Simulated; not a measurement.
# Cl2B2N2H10, a composed functional: a self-consistent calculation at fixed positions

Program: an electronic-structure code (development build), plane waves with its own PAW datasets. The cell is strained, with displaced atoms. It was generated, and needn't be a real material.

## Input

Lengths are in Å, energies in eV and positions fractional. Keys for the starting density, mixing and convergence are left out.

```yaml
crystal:
  lattice:
    - [3.505213, 2.981428, 0.058624]
    - [3.476969, -2.949466, 0.0648]
    - [-0.152674, 0.008646, -8.400481]
  atoms:
    - { symbol: Cl, position: [0.644844, 0.35855, 0.157583] }
    - { symbol: Cl, position: [0.345711, 0.658261, 0.653749] }
    - { symbol: B, position: [0.861249, 0.13142, 0.978591] }
    - { symbol: B, position: [0.148107, 0.851438, 0.472464] }
    - { symbol: "N", position: [0.113072, 0.888705, 0.053255] }
    - { symbol: "N", position: [0.888936, 0.111337, 0.546613] }
    - { symbol: H, position: [0.970098, 0.319614, 0.909211] }
    - { symbol: H, position: [0.022577, 0.677637, 0.405778] }
    - { symbol: H, position: [0.688365, 0.027834, 0.905356] }
    - { symbol: H, position: [0.321196, 0.964832, 0.408016] }
    - { symbol: H, position: [0.206647, 0.792167, 0.950002] }
    - { symbol: H, position: [0.783717, 0.219905, 0.452959] }
    - { symbol: H, position: [0.024321, 0.741878, 0.115402] }
    - { symbol: H, position: [0.998174, 0.246225, 0.6162] }
    - { symbol: H, position: [0.259008, 0.980093, 0.114025] }
    - { symbol: H, position: [0.740771, 0.014171, 0.620748] }
kpoints:
  mp_grid: { grid: [4, 4, 2], shift: [0.5, 0.0, 0.5] }
magnetization:
  spin_polarized: false
scf:
  occupations: { method: gaussian, width: 0.0206 }
  lower_state_search: "off"
hamiltonian:
  pseudopotentials: { kind: paw }
  xc: { exchange: r2scan, correlation: pbe }
basis:
  ecutwfc: 500
```

## Result

- Free energy: -3418.5996 eV per cell, -213.6625 eV per atom (its zero depends on the PAW datasets)
- Energy extrapolated to zero smearing: -3418.5996 eV per cell
- Valence electrons: 40
- k-points at the start of the run: 16
- Spin: not polarised

Electrons near each atom are the smooth valence density's integral over a sphere (radii in Å: Cl 1.28, B 1.15, N 1.02, H 0.66). The spheres may overlap, only waves up to 11 Å⁻¹ are summed, and the values aren't ionic charges.

| Atom | Electrons |
|---|---|
| Cl 1 | 6.30 |
| Cl 2 | 6.33 |
| B 3 | 3.52 |
| B 4 | 3.52 |
| N 5 | 5.67 |
| N 6 | 5.53 |
| H 7 | 0.79 |
| H 8 | 0.83 |
| H 9 | 0.85 |
| H 10 | 0.83 |
| H 11 | 0.92 |
| H 12 | 0.96 |
| H 13 | 0.97 |
| H 14 | 0.95 |
| H 15 | 1.04 |
| H 16 | 0.82 |

Long-wave Fourier components of the smooth valence density, as its integral over the cell times exp(-iG·r), in electrons:

| h k l | d, Å | Re | Im |
|---|---|---|---|
| 0 0 1 | 8.396 | -0.16 | -0.35 |
| 1 0 0 | 4.540 | 5.55 | -0.31 |
| 0 1 0 | 4.498 | 5.60 | 0.49 |
| 0 0 2 | 4.198 | 9.41 | -11.6 |
| 1 0 -1 | 4.030 | -2.71 | 1.38 |
| 0 1 -1 | 4.007 | 2.66 | -1.80 |
| 1 0 1 | 3.958 | 2.65 | 1.56 |
| 0 1 1 | 3.925 | -2.64 | -1.06 |
| 1 1 0 | 3.489 | 19.9 | -0.19 |
| 1 1 -1 | 3.264 | 0.00 | 0.32 |
| 1 1 1 | 3.182 | -0.05 | -0.17 |
| 1 0 -2 | 3.116 | 8.71 | -1.52 |
| 0 1 -2 | 3.108 | 8.02 | -1.35 |
| 1 0 2 | 3.050 | 7.78 | 1.31 |

This state isn't known to be the ground state.
